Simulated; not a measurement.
# Ge4Fe6Li, a composed functional: a self-consistent calculation at fixed positions

Program: an electronic-structure code (development build), plane waves with its own PAW datasets. The cell is strained, with displaced atoms. It was generated, and needn't be a real material.

## Input

Lengths are in Å, energies in eV and positions fractional. Keys for the starting density, mixing and convergence are left out.

```yaml
crystal:
  lattice:
    - [-0.018357, 5.159032, 0.086919]
    - [4.415444, -2.595415, -0.007229]
    - [2.879584, -0.12349, -6.373855]
  atoms:
    - { symbol: Ge, position: [0.297693, 0.651246, 0.505138] }
    - { symbol: Ge, position: [0.673443, 0.341746, 0.477264] }
    - { symbol: Ge, position: [0.183817, 0.329156, 0.858364] }
    - { symbol: Ge, position: [0.886562, 0.732622, 0.107784] }
    - { symbol: Fe, position: [0.473378, 0.863927, 0.177438] }
    - { symbol: Fe, position: [0.605177, 0.168852, 0.820335] }
    - { symbol: Li, position: [0.033441, 0.042548, 0.493287] }
    - { symbol: Fe, position: [0.643585, 0.754019, 0.770357] }
    - { symbol: Fe, position: [0.925632, 0.292927, 0.222591] }
    - { symbol: Fe, position: [0.424327, 0.347946, 0.17344] }
    - { symbol: Fe, position: [0.092044, 0.672732, 0.81824] }
kpoints:
  mp_grid: { grid: [4, 5, 3], shift: [0.5, 0.0, 0.0] }
magnetization:
  spin_polarized: false
scf:
  occupations: { method: fermi_dirac }
  lower_state_search: "off"
hamiltonian:
  pseudopotentials: { kind: paw }
  xc: { exchange: { slater: 0.61, pbe: 0.39 }, correlation: lda }
basis:
  ecutwfc: 420
```

## Result

- Free energy: -43963.7970 eV per cell, -3996.7088 eV per atom (its zero depends on the PAW datasets)
- Energy extrapolated to zero smearing: -43963.4614 eV per cell
- Valence electrons: 155
- k-points at the start of the run: 30
- Spin: not polarised

Electrons near each atom are the smooth valence density's integral over a sphere (radii in Å: Ge 1.40, Fe 1.40, Li 1.40). The spheres may overlap, only waves up to 11 Å⁻¹ are summed, and the values aren't ionic charges.

| Atom | Electrons |
|---|---|
| Ge 1 | 13.31 |
| Ge 2 | 13.27 |
| Ge 3 | 14.02 |
| Ge 4 | 13.64 |
| Fe 5 | 16.04 |
| Fe 6 | 15.97 |
| Li 7 | 3.37 |
| Fe 8 | 16.07 |
| Fe 9 | 16.04 |
| Fe 10 | 16.16 |
| Fe 11 | 16.32 |

Long-wave Fourier components of the smooth valence density, as its integral over the cell times exp(-iG·r), in electrons:

| h k l | d, Å | Re | Im |
|---|---|---|---|
| 0 0 1 | 6.394 | 20.2 | 0.93 |
| 1 0 0 | 4.359 | -14.2 | 4.91 |
| 1 -1 0 | 4.329 | -18.2 | 8.07 |
| 0 1 1 | 4.278 | -7.75 | 2.31 |
| 1 -1 -1 | 4.081 | 10.4 | -0.10 |
| 0 1 0 | 4.030 | -18.9 | 0.23 |
| 1 0 1 | 3.968 | 7.31 | 1.39 |
| 1 0 -1 | 3.321 | 3.59 | -1.97 |
| 1 -1 1 | 3.234 | 8.60 | -3.92 |
| 0 1 2 | 3.217 | 7.04 | -1.15 |
| 0 0 2 | 3.197 | -30.6 | 0.42 |
| 1 -1 -2 | 2.941 | 5.55 | -1.00 |
| 0 1 -1 | 2.919 | 16.6 | 1.66 |
| 1 0 2 | 2.848 | 9.65 | 0.14 |

This state isn't known to be the ground state.
